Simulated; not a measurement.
# TmCl3, a composed functional: a self-consistent calculation at fixed positions

Program: an electronic-structure code (development build), plane waves with its own PAW datasets. The system is an isolated atom, molecule or cluster in a periodic box.

## Input

Lengths are in Å, energies in eV and positions fractional. Keys for the starting density, mixing and convergence are left out.

```yaml
crystal:
  lattice:
    - [15.922465, 0.0, 0.0]
    - [0.0, 16.058194, 0.0]
    - [0.0, 0.0, 13.088751]
  atoms:
    - { symbol: Tm, position: [0.495124713, 0.529807042, 0.487559355] }
    - { symbol: Cl, position: [0.650411706, 0.602947819, 0.574725882] }
    - { symbol: Cl, position: [0.488817915, 0.34663346, 0.425274118] }
    - { symbol: Cl, position: [0.349588294, 0.65336654, 0.446094439] }
kpoints:
  mp_grid: { grid: [1, 1, 1], shift: [0.0, 0.0, 0.0] }
magnetization:
  spin_polarized: false
scf:
  occupations: { method: fermi_dirac, width: 0.0857 }
  lower_state_search: "off"
hamiltonian:
  pseudopotentials: { kind: paw }
  xc: { exchange: { rpw86: 0.89, rpbe: 0.11 }, correlation: lda }
basis:
  ecutwfc: 420
```

## Result

- Free energy: -16394.8382 eV per cell, -4098.7095 eV per atom (its zero depends on the PAW datasets)
- Energy extrapolated to zero smearing: -16394.5737 eV per cell
- Valence electrons: 44
- k-points at the start of the run: 1
- Spin: not polarised

Electrons near each atom are the smooth valence density's integral over a sphere (radii in Å: Tm 1.40, Cl 1.28). The spheres may overlap, only waves up to 11 Å⁻¹ are summed, and the values aren't ionic charges.

| Atom | Electrons |
|---|---|
| Tm 1 | 20.52 |
| Cl 2 | 6.06 |
| Cl 3 | 6.05 |
| Cl 4 | 6.04 |

Long-wave Fourier components of the smooth valence density, as its integral over the cell times exp(-iG·r), in electrons:

| h k l | d, Å | Re | Im |
|---|---|---|---|
| 0 1 0 | 16.058 | -35.1 | 8.33 |
| 1 0 0 | 15.922 | -37.1 | -1.15 |
| 0 0 1 | 13.089 | -40.7 | -4.03 |
| 1 1 0 | 11.307 | 31.4 | -4.46 |
| 1 -1 0 | 11.307 | 29.5 | 3.72 |
| 0 1 1 | 10.146 | 30.6 | -5.67 |
| 0 1 -1 | 10.146 | 35.1 | -10.2 |
| 1 0 1 | 10.111 | 30.0 | 5.60 |
| 1 0 -1 | 10.111 | 39.3 | -2.92 |
| 1 1 1 | 8.556 | -24.4 | -1.21 |
| 1 1 -1 | 8.556 | -35.2 | 9.67 |
| 1 -1 1 | 8.556 | -26.7 | -3.95 |
| 1 -1 -1 | 8.556 | -28.7 | -4.18 |
| 0 2 0 | 8.029 | 16.5 | -13.9 |

This state isn't known to be the ground state.
